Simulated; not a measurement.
# Cl6Ti2, a composed functional: a self-consistent calculation at fixed positions

Program: an electronic-structure code (development build), plane waves with its own PAW datasets. The cell matches entry 1538355 of the Crystallography Open Database, at 1.028 times its volume per atom.

## Input

Lengths are in Å, energies in eV and positions fractional. Keys for the starting density, mixing and convergence are left out.

```yaml
crystal:
  lattice:
    - [6.326937, 0.0, 0.0]
    - [-3.163469, 5.479289, 0.0]
    - [0.0, 0.0, 5.872851]
  atoms:
    - { symbol: Cl, position: [0.315, 0.0, 0.25] }
    - { symbol: Cl, position: [0.315, 0.315, 0.75] }
    - { symbol: Cl, position: [0.0, 0.315, 0.25] }
    - { symbol: Cl, position: [0.685, 0.0, 0.75] }
    - { symbol: Cl, position: [0.685, 0.685, 0.25] }
    - { symbol: Cl, position: [0.0, 0.685, 0.75] }
    - { symbol: Ti, position: [0.0, 0.0, 0.0] }
    - { symbol: Ti, position: [0.0, 0.0, 0.5] }
kpoints:
  mp_grid: { grid: [4, 4, 3], shift: [0.0, 0.0, 0.5] }
magnetization:
  spin_polarized: false
scf:
  occupations: { method: fermi_dirac }
  lower_state_search: "off"
hamiltonian:
  pseudopotentials: { kind: paw }
  xc: { exchange: r2scan, correlation: pbesol }
basis:
  ecutwfc: 500
```

## Result

- Free energy: -11550.2164 eV per cell, -1443.7770 eV per atom (its zero depends on the PAW datasets)
- Energy extrapolated to zero smearing: -11550.1223 eV per cell
- Valence electrons: 66
- k-points at the start of the run: 8
- Spin: not polarised

Electrons near each atom are the smooth valence density's integral over a sphere (radii in Å: Cl 1.28, Ti 1.40). The spheres may overlap, only waves up to 11 Å⁻¹ are summed, and the values aren't ionic charges.

| Atom | Electrons |
|---|---|
| Cl 1 | 6.24 |
| Cl 2 | 6.24 |
| Cl 3 | 6.24 |
| Cl 4 | 6.24 |
| Cl 5 | 6.24 |
| Cl 6 | 6.24 |
| Ti 7 | 10.74 |
| Ti 8 | 10.74 |

Long-wave Fourier components of the smooth valence density, as its integral over the cell times exp(-iG·r), in electrons:

| h k l | d, Å | Re | Im |
|---|---|---|---|
| 0 1 0 | 5.479 | 22.0 | 0.00 |
| 1 0 0 | 5.479 | 22.0 | 0.00 |
| 1 -1 0 | 5.479 | 22.0 | 0.00 |
| 1 1 0 | 3.163 | 3.97 | 0.00 |
| 1 -2 0 | 3.163 | 3.97 | 0.00 |
| 2 -1 0 | 3.163 | 3.97 | 0.00 |
| 0 0 2 | 2.936 | -6.58 | 0.00 |
| 1 -2 1 | 2.785 | -16.0 | 0.00 |
| 1 -2 -1 | 2.785 | 16.0 | 0.00 |
| 2 -1 1 | 2.785 | 16.0 | 0.00 |
| 2 -1 -1 | 2.785 | -16.0 | 0.00 |
| 1 1 1 | 2.785 | -16.0 | 0.00 |
| 1 1 -1 | 2.785 | 16.0 | 0.00 |
| 0 2 0 | 2.740 | 10.9 | 0.00 |

This state isn't known to be the ground state.
